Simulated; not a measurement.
# GaTe, r2SCAN: a self-consistent calculation at fixed positions

Program: an electronic-structure code (development build), plane waves with its own PAW datasets. The cell is a known structure type with other elements put in, at an estimated volume. It was generated, and needn't be a real material.

## Input

Lengths are in Å, energies in eV and positions fractional. Keys for the starting density, mixing and convergence are left out.

```yaml
crystal:
  lattice:
    - [0.0, 2.784747, 2.784747]
    - [2.784747, 0.0, 2.784747]
    - [2.784747, 2.784747, 0.0]
  atoms:
    - { symbol: Ga, position: [0.0, 0.0, 0.0] }
    - { symbol: Te, position: [0.5, 0.5, 0.5] }
kpoints:
  mp_grid: { grid: [6, 6, 6], shift: [0.0, 0.0, 0.0] }
magnetization:
  spin_polarized: false
scf:
  occupations: { method: fermi_dirac }
  lower_state_search: "off"
hamiltonian:
  pseudopotentials: { kind: paw }
  xc: r2scan
basis:
  ecutwfc: 500
```

## Result

- Free energy: -10785.2860 eV per cell, -5392.6430 eV per atom (its zero depends on the PAW datasets)
- Energy extrapolated to zero smearing: -10785.2692 eV per cell
- Valence electrons: 29
- k-points at the start of the run: 16
- Spin: not polarised

Electrons near each atom are the smooth valence density's integral over a sphere (radii in Å: Ga 1.40, Te 1.40). The spheres may overlap, only waves up to 11 Å⁻¹ are summed, and the values aren't ionic charges.

| Atom | Electrons |
|---|---|
| Ga 1 | 12.00 |
| Te 2 | 14.22 |

Long-wave Fourier components of the smooth valence density, as the integral over the cell of the density times exp(-iG·r), in electrons:

| h k l | d, Å | Re | Im |
|---|---|---|---|
| 0 0 1 | 3.216 | -0.55 | 0.00 |
| 0 1 0 | 3.216 | -0.55 | 0.00 |
| 1 0 0 | 3.216 | -0.55 | 0.00 |
| 1 1 1 | 3.216 | -0.55 | 0.00 |
| 0 1 1 | 2.785 | 17.5 | 0.00 |
| 1 0 1 | 2.785 | 17.5 | 0.00 |
| 1 1 0 | 2.785 | 17.5 | 0.00 |
| 0 1 -1 | 1.969 | 12.7 | 0.00 |
| 1 0 -1 | 1.969 | 12.7 | 0.00 |
| 1 1 2 | 1.969 | 12.7 | 0.00 |
| 1 2 1 | 1.969 | 12.7 | 0.00 |
| 1 -1 0 | 1.969 | 12.7 | 0.00 |
| 2 1 1 | 1.969 | 12.7 | 0.00 |
| 0 1 2 | 1.679 | 1.39 | 0.00 |

This state isn't known to be the ground state.
